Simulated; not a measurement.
# Zr2Si2O8, PBE: a self-consistent calculation at fixed positions

Program: an electronic-structure code (development build), plane waves with its own PAW datasets. The cell is a slab in vacuum. It was generated, and needn't be a real material.

## Input

Lengths are in Å, energies in eV and positions fractional. Keys for the starting density, mixing and convergence are left out.

```yaml
crystal:
  lattice:
    - [5.451263, 0.0, 0.0]
    - [1.602093, 5.276903, 0.0]
    - [0.0, 0.0, 20.24749956]
  atoms:
    - { symbol: Zr, position: [0.054966, 0.52816, 0.52712879] }
    - { symbol: Zr, position: [0.421442, 0.921411, 0.47053435] }
    - { symbol: Si, position: [0.813426, 0.306169, 0.41980492] }
    - { symbol: Si, position: [0.663545, 0.137909, 0.58019508] }
    - { symbol: O, position: [0.389036, 0.244496, 0.53952613] }
    - { symbol: O, position: [0.630549, 0.120449, 0.42147602] }
    - { symbol: O, position: [0.75389, 0.883633, 0.54142808] }
    - { symbol: O, position: [0.281195, 0.779238, 0.55788932] }
    - { symbol: O, position: [0.08936, 0.203544, 0.45708755] }
    - { symbol: O, position: [0.181431, 0.674301, 0.44466579] }
    - { symbol: O, position: [0.714311, 0.571036, 0.45903678] }
    - { symbol: O, position: [0.839742, 0.323739, 0.57903531] }
kpoints:
  mp_grid: { grid: [4, 4, 1], shift: [0.5, 0.5, 0.0] }
magnetization:
  spin_polarized: false
scf:
  occupations: { method: fermi_dirac }
  lower_state_search: "off"
hamiltonian:
  pseudopotentials: { kind: paw }
  xc: pbe
efield:
  axis: 3
  dipole_correction: true
basis:
  ecutwfc: 420
```

## Result

- Free energy: -14186.4819 eV per cell, -1182.2068 eV per atom (its zero depends on the PAW datasets)
- Energy extrapolated to zero smearing: -14186.4124 eV per cell
- Valence electrons: 80
- k-points at the start of the run: 8
- Spin: not polarised

Electrons near each atom are the smooth valence density's integral over a sphere (radii in Å: Zr 1.40, Si 1.40, O 0.95). The spheres may overlap, only waves up to 11 Å⁻¹ are summed, and the values aren't ionic charges.

| Atom | Electrons |
|---|---|
| Zr 1 | 10.28 |
| Zr 2 | 10.28 |
| Si 3 | 6.05 |
| Si 4 | 6.33 |
| O 5 | 5.87 |
| O 6 | 5.80 |
| O 7 | 5.89 |
| O 8 | 5.56 |
| O 9 | 5.89 |
| O 10 | 5.60 |
| O 11 | 5.86 |
| O 12 | 5.80 |

Long-wave Fourier components of the smooth valence density, as its integral over the cell times exp(-iG·r), in electrons:

| h k l | d, Å | Re | Im |
|---|---|---|---|
| 0 0 1 | 20.247 | -74.7 | -0.16 |
| 0 0 2 | 10.124 | 60.3 | 0.31 |
| 0 0 3 | 6.749 | -40.6 | -0.44 |
| 0 1 0 | 5.277 | 0.66 | -1.07 |
| 1 0 0 | 5.216 | 0.04 | -0.64 |
| 0 1 1 | 5.106 | -0.23 | -1.59 |
| 0 1 -1 | 5.106 | -0.65 | 1.86 |
| 0 0 4 | 5.062 | 19.9 | 0.55 |
| 1 0 1 | 5.051 | -0.34 | 3.46 |
| 1 0 -1 | 5.051 | 0.13 | -0.40 |
| 0 1 2 | 4.679 | -0.53 | 5.25 |
| 0 1 -2 | 4.679 | 0.26 | -0.82 |
| 1 0 2 | 4.637 | 0.68 | -7.13 |
| 1 0 -2 | 4.637 | -0.17 | -0.38 |

This state isn't known to be the ground state.
